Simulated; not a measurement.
# HgZn4As3, a composed functional: a self-consistent calculation at fixed positions

Program: an electronic-structure code (development build), plane waves with its own PAW datasets. The cell is a known structure type with other elements put in, at an estimated volume. It was generated, and needn't be a real material.

## Input

Lengths are in Å, energies in eV and positions fractional. Keys for the starting density, mixing and convergence are left out.

```yaml
crystal:
  lattice:
    - [4.058249, 0.0, 0.0]
    - [0.0, 4.058249, 0.0]
    - [0.0, 0.0, 10.074116]
  atoms:
    - { symbol: Hg, position: [0.0, 0.0, 0.5] }
    - { symbol: Zn, position: [0.0, 0.5, 0.15912] }
    - { symbol: Zn, position: [0.5, 0.0, 0.15912] }
    - { symbol: Zn, position: [0.0, 0.5, 0.84088] }
    - { symbol: Zn, position: [0.5, 0.0, 0.84088] }
    - { symbol: As, position: [0.5, 0.5, 0.29233] }
    - { symbol: As, position: [0.5, 0.5, 0.70767] }
    - { symbol: As, position: [0.0, 0.0, 0.0] }
kpoints:
  mp_grid: { grid: [5, 5, 2], shift: [0.0, 0.0, 0.0] }
magnetization:
  spin_polarized: false
scf:
  occupations: { method: fermi_dirac }
  lower_state_search: "off"
hamiltonian:
  pseudopotentials: { kind: paw }
  xc: { exchange: { rpbe: 0.14, pbe: 0.86 }, correlation: lyp }
basis:
  ecutwfc: 420
```

## Result

- Free energy: -41651.5925 eV per cell, -5206.4491 eV per atom (its zero depends on the PAW datasets)
- Energy extrapolated to zero smearing: -41651.5601 eV per cell
- Valence electrons: 113
- k-points at the start of the run: 12
- Spin: not polarised

Electrons near each atom are the smooth valence density's integral over a sphere (radii in Å: Hg 1.40, Zn 1.40, As 1.40). The spheres may overlap, only waves up to 11 Å⁻¹ are summed, and the values aren't ionic charges.

| Atom | Electrons |
|---|---|
| Hg 1 | 18.43 |
| Zn 2 | 11.42 |
| Zn 3 | 11.42 |
| Zn 4 | 11.42 |
| Zn 5 | 11.42 |
| As 6 | 14.17 |
| As 7 | 14.17 |
| As 8 | 14.33 |

Long-wave Fourier components of the smooth valence density, as its integral over the cell times exp(-iG·r), in electrons:

| h k l | d, Å | Re | Im |
|---|---|---|---|
| 0 0 1 | 10.074 | 12.6 | 0.00 |
| 0 0 2 | 5.037 | -9.75 | 0.00 |
| 0 1 0 | 4.058 | 3.35 | 0.00 |
| 1 0 0 | 4.058 | 3.35 | 0.00 |
| 0 1 1 | 3.764 | 2.80 | 0.00 |
| 0 1 -1 | 3.764 | 2.80 | 0.00 |
| 1 0 1 | 3.764 | 2.80 | 0.00 |
| 1 0 -1 | 3.764 | 2.80 | 0.00 |
| 0 0 3 | 3.358 | -22.9 | 0.00 |
| 0 1 2 | 3.160 | 41.5 | 0.00 |
| 0 1 -2 | 3.160 | 41.5 | 0.00 |
| 1 0 2 | 3.160 | 41.5 | 0.00 |
| 1 0 -2 | 3.160 | 41.5 | 0.00 |
| 1 1 0 | 2.870 | 8.59 | 0.00 |

This state isn't known to be the ground state.
